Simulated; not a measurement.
# Ba4V2Br2O4, PBE +U: a self-consistent calculation at fixed positions

Program: an electronic-structure code (development build), plane waves with its own PAW datasets. The cell is a known structure type with other elements put in, at an estimated volume. It was generated, and needn't be a real material.

## Input

Lengths are in Å, energies in eV and positions fractional. Keys for the starting density, mixing and convergence are left out.

```yaml
crystal:
  lattice:
    - [4.32056147, 0.0, 0.0]
    - [-2.16028023, 3.74172068, 0.0]
    - [-4.32056046, 2.49448046, 19.79255167]
  atoms:
    - { symbol: Ba, position: [0.7475, 0.2525, 0.12125] }
    - { symbol: Ba, position: [0.7475, 0.2525, 0.62125] }
    - { symbol: Ba, position: [0.2525, 0.7475, 0.37875] }
    - { symbol: Ba, position: [0.2525, 0.7475, 0.87875] }
    - { symbol: V, position: [0.5, 0.5, 0.25], spin: 2.0 }
    - { symbol: V, position: [0.5, 0.5, 0.75], spin: 2.0 }
    - { symbol: Br, position: [0.0, 0.0, 0.0] }
    - { symbol: Br, position: [0.0, 0.0, 0.5] }
    - { symbol: O, position: [0.439, 0.561, 0.1585] }
    - { symbol: O, position: [0.439, 0.561, 0.6585] }
    - { symbol: O, position: [0.561, 0.439, 0.3415] }
    - { symbol: O, position: [0.561, 0.439, 0.8415] }
kpoints:
  mp_grid: { grid: [5, 5, 1], shift: [0.5, 0.5, 0.5] }
magnetization:
  spin_polarized: true
scf:
  occupations: { method: cold, width: 0.1843 }
hamiltonian:
  pseudopotentials: { kind: paw }
  xc: pbe
  hubbard:
    projectors: all-electron-ortho-atomic
    sites: [{ species: V, l: d, u_eff: 5.53 }]
total_charge: -2
basis:
  ecutwfc: 420
```

## Result

- Free energy: -37450.1053 eV per cell, -3120.8421 eV per atom (its zero depends on the PAW datasets)
- Energy extrapolated to zero smearing: -37450.1049 eV per cell
- Valence electrons: 106
- k-points at the start of the run: 13 (the crystal's symmetry wasn't imposed)
- Spin: collinear
- Total spin moment of the cell: about 6.2 μB

Electrons near each atom are the smooth valence density's integral over a sphere (radii in Å: Ba 1.40, V 1.40, Br 1.40, O 0.95). The spheres may overlap, only waves up to 11 Å⁻¹ are summed, and the values aren't ionic charges. The spin moments are the program's own, from other spheres that don't overlap.

| Atom | Electrons | Spin moment, μB |
|---|---|---|
| Ba 1 | 7.47 | 0.01 |
| Ba 2 | 7.47 | 0.01 |
| Ba 3 | 7.47 | 0.01 |
| Ba 4 | 7.47 | 0.01 |
| V 5 | 12.84 | 1.88 |
| V 6 | 12.84 | 1.88 |
| Br 7 | 6.16 | 0.00 |
| Br 8 | 6.16 | 0.00 |
| O 9 | 5.75 | -0.02 |
| O 10 | 5.75 | -0.02 |
| O 11 | 5.75 | -0.02 |
| O 12 | 5.75 | -0.02 |

Long-wave Fourier components of the smooth valence density, as its integral over the cell times exp(-iG·r), in electrons:

| h k l | d, Å | Re | Im |
|---|---|---|---|
| 0 0 2 | 9.896 | -20.1 | 0.00 |
| 0 0 4 | 4.948 | -8.22 | 0.00 |
| 0 1 0 | 3.712 | -30.4 | 0.00 |
| 1 0 0 | 3.712 | -30.4 | 0.00 |
| 1 -1 -2 | 3.712 | -30.5 | 0.00 |
| 0 1 2 | 3.628 | 22.3 | 0.00 |
| 1 0 -2 | 3.628 | 22.3 | 0.00 |
| 1 -1 0 | 3.628 | 22.5 | 0.00 |
| 0 1 -2 | 3.341 | 41.9 | 0.00 |
| 1 0 2 | 3.341 | 41.9 | 0.00 |
| 1 -1 -4 | 3.341 | 42.0 | 0.00 |
| 0 0 6 | 3.299 | 4.62 | 0.00 |
| 0 1 4 | 3.166 | -5.49 | 0.00 |
| 1 0 -4 | 3.166 | -5.50 | 0.00 |

This state isn't known to be the ground state.
